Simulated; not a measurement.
# K2OsO2Cl4, r2SCAN: a self-consistent calculation at fixed positions

Program: an electronic-structure code (development build), plane waves with its own PAW datasets. The cell is a slab in vacuum. It was generated, and needn't be a real material.

## Input

Lengths are in Å, energies in eV and positions fractional. Keys for the starting density, mixing and convergence are left out.

```yaml
crystal:
  lattice:
    - [6.661919, 0.0, 0.0]
    - [-2.90421, 6.065631, 0.0]
    - [0.0, 0.0, 16.533635]
  atoms:
    - { symbol: K, position: [0.536988, 0.464243, 0.24742] }
    - { symbol: K, position: [0.855298, 0.158889, 0.081507] }
    - { symbol: Os, position: [0.192296, 0.8071, 0.166608] }
    - { symbol: O, position: [0.073231, 0.92555, 0.230849] }
    - { symbol: O, position: [0.317794, 0.679378, 0.100747] }
    - { symbol: Cl, position: [0.530157, 0.966135, 0.247933] }
    - { symbol: Cl, position: [0.341449, 0.143682, 0.08362] }
    - { symbol: Cl, position: [0.86556, 0.669991, 0.08557] }
    - { symbol: Cl, position: [0.050413, 0.47209, 0.239524] }
kpoints:
  mp_grid: { grid: [3, 3, 1], shift: [0.0, 0.0, 0.0] }
magnetization:
  spin_polarized: false
scf:
  occupations: { method: fermi_dirac, width: 0.0124 }
hamiltonian:
  pseudopotentials: { kind: paw }
  xc: r2scan
basis:
  ecutwfc: 500
```

## Result

- Free energy: -19961.2298 eV per cell, -2217.9144 eV per atom (its zero depends on the PAW datasets)
- Energy extrapolated to zero smearing: -19961.2298 eV per cell
- Valence electrons: 74
- k-points at the start of the run: 5
- Spin: not polarised

Electrons near each atom are the smooth valence density's integral over a sphere (radii in Å: K 1.40, Os 1.40, O 0.95, Cl 1.28). The spheres may overlap, only waves up to 11 Å⁻¹ are summed, and the values aren't ionic charges.

| Atom | Electrons |
|---|---|
| K 1 | 7.78 |
| K 2 | 7.78 |
| Os 3 | 15.70 |
| O 4 | 5.71 |
| O 5 | 5.62 |
| Cl 6 | 6.23 |
| Cl 7 | 6.23 |
| Cl 8 | 6.26 |
| Cl 9 | 6.27 |

Long-wave Fourier components of the smooth valence density, as its integral over the cell times exp(-iG·r), in electrons:

| h k l | d, Å | Re | Im |
|---|---|---|---|
| 0 0 1 | 16.534 | 33.5 | -56.6 |
| 0 0 2 | 8.267 | -21.6 | -39.0 |
| 0 1 0 | 6.066 | 4.94 | 13.2 |
| 1 0 0 | 6.009 | 5.32 | -14.0 |
| 0 1 1 | 5.694 | 16.7 | 2.83 |
| 0 1 -1 | 5.694 | -7.46 | 8.39 |
| 1 -1 0 | 5.663 | -12.8 | -11.2 |
| 1 0 1 | 5.647 | -6.94 | -9.15 |
| 1 0 -1 | 5.647 | 18.1 | -3.21 |
| 0 0 3 | 5.511 | -18.5 | -0.24 |
| 1 -1 1 | 5.358 | -15.9 | 5.64 |
| 1 -1 -1 | 5.358 | 3.23 | -15.2 |
| 0 1 2 | 4.890 | 12.0 | -13.7 |
| 0 1 -2 | 4.890 | -9.17 | -2.52 |

This state isn't known to be the ground state.
